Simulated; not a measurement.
# CsHgO9, a composed functional: a self-consistent calculation at fixed positions

Program: an electronic-structure code (development build), plane waves with its own PAW datasets. The cell is a known structure type with other elements put in, at an estimated volume, with no exact symmetry. It was generated, and needn't be a real material.

## Input

Lengths are in Å, energies in eV and positions fractional. Keys for the starting density, mixing and convergence are left out.

```yaml
crystal:
  lattice:
    - [5.12618205, 0.03232322, 0.03742243]
    - [0.03232322, 5.2795627, -0.07813842]
    - [0.03742243, -0.07813842, 5.21886517]
  atoms:
    - { symbol: Cs, position: [0.998324, 0.001303, 0.998519] }
    - { symbol: Hg, position: [0.501337, 0.492608, 0.493133] }
    - { symbol: O, position: [0.997465, 0.50043, 0.502473] }
    - { symbol: O, position: [0.50119, 0.999026, 0.493534] }
    - { symbol: O, position: [0.501275, 0.501762, 0.995597] }
    - { symbol: O, position: [0.000314, 0.242006, 0.502378] }
    - { symbol: O, position: [0.003398, 0.757902, 0.501055] }
    - { symbol: O, position: [0.505426, 0.004351, 0.240054] }
    - { symbol: O, position: [0.495285, 0.008947, 0.765788] }
    - { symbol: O, position: [0.246016, 0.503075, 0.005551] }
    - { symbol: O, position: [0.749338, 0.503213, 0.995401] }
kpoints:
  mp_grid: { grid: [4, 4, 4], shift: [0.5, 0.0, 0.5] }
magnetization:
  spin_polarized: false
scf:
  occupations: { method: fermi_dirac, width: 0.1029 }
  lower_state_search: "off"
hamiltonian:
  pseudopotentials: { kind: paw }
  xc: { exchange: { rpbe: 0.23, b88: 0.77 }, correlation: pbe }
basis:
  ecutwfc: 420
```

## Result

- Free energy: -24623.7604 eV per cell, -2238.5237 eV per atom (its zero depends on the PAW datasets)
- Energy extrapolated to zero smearing: -24623.4197 eV per cell
- Valence electrons: 83
- k-points at the start of the run: 32
- Spin: not polarised

Electrons near each atom are the smooth valence density's integral over a sphere (radii in Å: Cs 1.40, Hg 1.40, O 0.95). The spheres may overlap, only waves up to 11 Å⁻¹ are summed, and the values aren't ionic charges.

| Atom | Electrons |
|---|---|
| Cs 1 | 6.76 |
| Hg 2 | 18.47 |
| O 3 | 5.93 |
| O 4 | 5.91 |
| O 5 | 6.19 |
| O 6 | 5.62 |
| O 7 | 5.62 |
| O 8 | 5.70 |
| O 9 | 5.53 |
| O 10 | 5.72 |
| O 11 | 5.81 |

Long-wave Fourier components of the smooth valence density, as its integral over the cell times exp(-iG·r), in electrons:

| h k l | d, Å | Re | Im |
|---|---|---|---|
| 0 1 0 | 5.277 | -15.4 | -0.96 |
| 0 0 1 | 5.217 | -15.2 | -0.55 |
| 1 0 0 | 5.125 | -15.8 | 0.26 |
| 0 1 -1 | 3.767 | 4.81 | 0.47 |
| 1 1 0 | 3.700 | 4.89 | 0.82 |
| 1 0 1 | 3.683 | 3.79 | 0.82 |
| 0 1 1 | 3.656 | 4.89 | 1.06 |
| 1 -1 0 | 3.654 | 4.61 | -1.10 |
| 1 0 -1 | 3.629 | 3.67 | -0.91 |
| 1 -1 1 | 3.038 | 2.43 | 0.48 |
| 1 1 -1 | 3.033 | 1.13 | -0.13 |
| 1 1 1 | 3.004 | 2.08 | -0.70 |
| 1 -1 -1 | 2.950 | 1.11 | 0.95 |
| 0 2 0 | 2.639 | 32.1 | 0.02 |

This state isn't known to be the ground state.
